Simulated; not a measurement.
# O6Ti2Co2, PBE +U: a self-consistent calculation at fixed positions

Program: an electronic-structure code (development build), plane waves with its own PAW datasets. The cell matches entry 2310633 of the Crystallography Open Database, at 0.983 times its volume per atom.

## Input

Lengths are in Å, energies in eV and positions fractional. Keys for the starting density, mixing and convergence are left out.

```yaml
crystal:
  lattice:
    - [5.45256233, 0.0, 0.0]
    - [3.12746393, 4.46647628, 0.0]
    - [3.12746393, 1.62805403, 4.1591918]
  atoms:
    - { symbol: O, position: [0.558, 0.956, 0.221] }
    - { symbol: O, position: [0.221, 0.558, 0.956] }
    - { symbol: O, position: [0.956, 0.221, 0.558] }
    - { symbol: O, position: [0.442, 0.044, 0.779] }
    - { symbol: O, position: [0.779, 0.442, 0.044] }
    - { symbol: O, position: [0.044, 0.779, 0.442] }
    - { symbol: Ti, position: [0.1465, 0.1465, 0.1465], spin: 1.0 }
    - { symbol: Ti, position: [0.8535, 0.8535, 0.8535], spin: 1.0 }
    - { symbol: Co, position: [0.3549, 0.3549, 0.3549], spin: 3.0 }
    - { symbol: Co, position: [0.6451, 0.6451, 0.6451], spin: 3.0 }
kpoints:
  mp_grid: { grid: [4, 4, 4], shift: [0.5, 0.5, 0.5] }
magnetization:
  spin_polarized: true
scf:
  occupations: { method: gaussian, width: 0.0483 }
hamiltonian:
  pseudopotentials: { kind: paw }
  xc: pbe
  hubbard:
    projectors: atomic
    sites:
      - { species: Co, l: d, u: 3.11, j: 0.93 }
      - { species: Ti, l: d, u: 5.19, j: 0.52 }
basis:
  ecutwfc: 420
```

## Result

- Free energy: -18650.7800 eV per cell, -1865.0780 eV per atom (its zero depends on the PAW datasets)
- Energy extrapolated to zero smearing: -18650.7800 eV per cell
- Valence electrons: 94
- k-points at the start of the run: 12
- Spin: collinear
- Total spin moment of the cell: about 6.0 μB

Electrons near each atom are the smooth valence density's integral over a sphere (radii in Å: O 0.95, Ti 1.40, Co 1.39). The spheres may overlap, only waves up to 11 Å⁻¹ are summed, and the values aren't ionic charges. The spin moments are the program's own, from other spheres that don't overlap.

| Atom | Electrons | Spin moment, μB |
|---|---|---|
| O 1 | 5.80 | 0.05 |
| O 2 | 5.80 | 0.05 |
| O 3 | 5.80 | 0.05 |
| O 4 | 5.80 | 0.05 |
| O 5 | 5.80 | 0.05 |
| O 6 | 5.80 | 0.05 |
| Ti 7 | 12.19 | 0.07 |
| Ti 8 | 12.19 | 0.07 |
| Co 9 | 16.45 | 2.53 |
| Co 10 | 16.45 | 2.53 |

Long-wave Fourier components of the smooth valence density, as its integral over the cell times exp(-iG·r), in electrons:

| h k l | d, Å | Re | Im |
|---|---|---|---|
| 1 1 1 | 4.613 | 6.57 | 0.00 |
| 1 0 0 | 4.159 | -4.49 | 0.00 |
| 0 0 1 | 4.159 | -4.49 | 0.00 |
| 0 1 0 | 4.159 | -4.49 | 0.00 |
| 1 1 0 | 3.689 | -14.9 | 0.00 |
| 0 1 1 | 3.689 | -14.9 | 0.00 |
| 1 0 1 | 3.689 | -14.9 | 0.00 |
| 1 2 1 | 2.710 | -29.2 | 0.00 |
| 2 1 1 | 2.710 | -29.2 | 0.00 |
| 1 1 2 | 2.710 | -29.2 | 0.00 |
| 0 1 -1 | 2.518 | 23.7 | 0.00 |
| 1 0 -1 | 2.518 | 23.7 | 0.00 |
| 1 -1 0 | 2.518 | 23.7 | 0.00 |
| 2 1 2 | 2.337 | 1.02 | 0.00 |

This state isn't known to be the ground state.
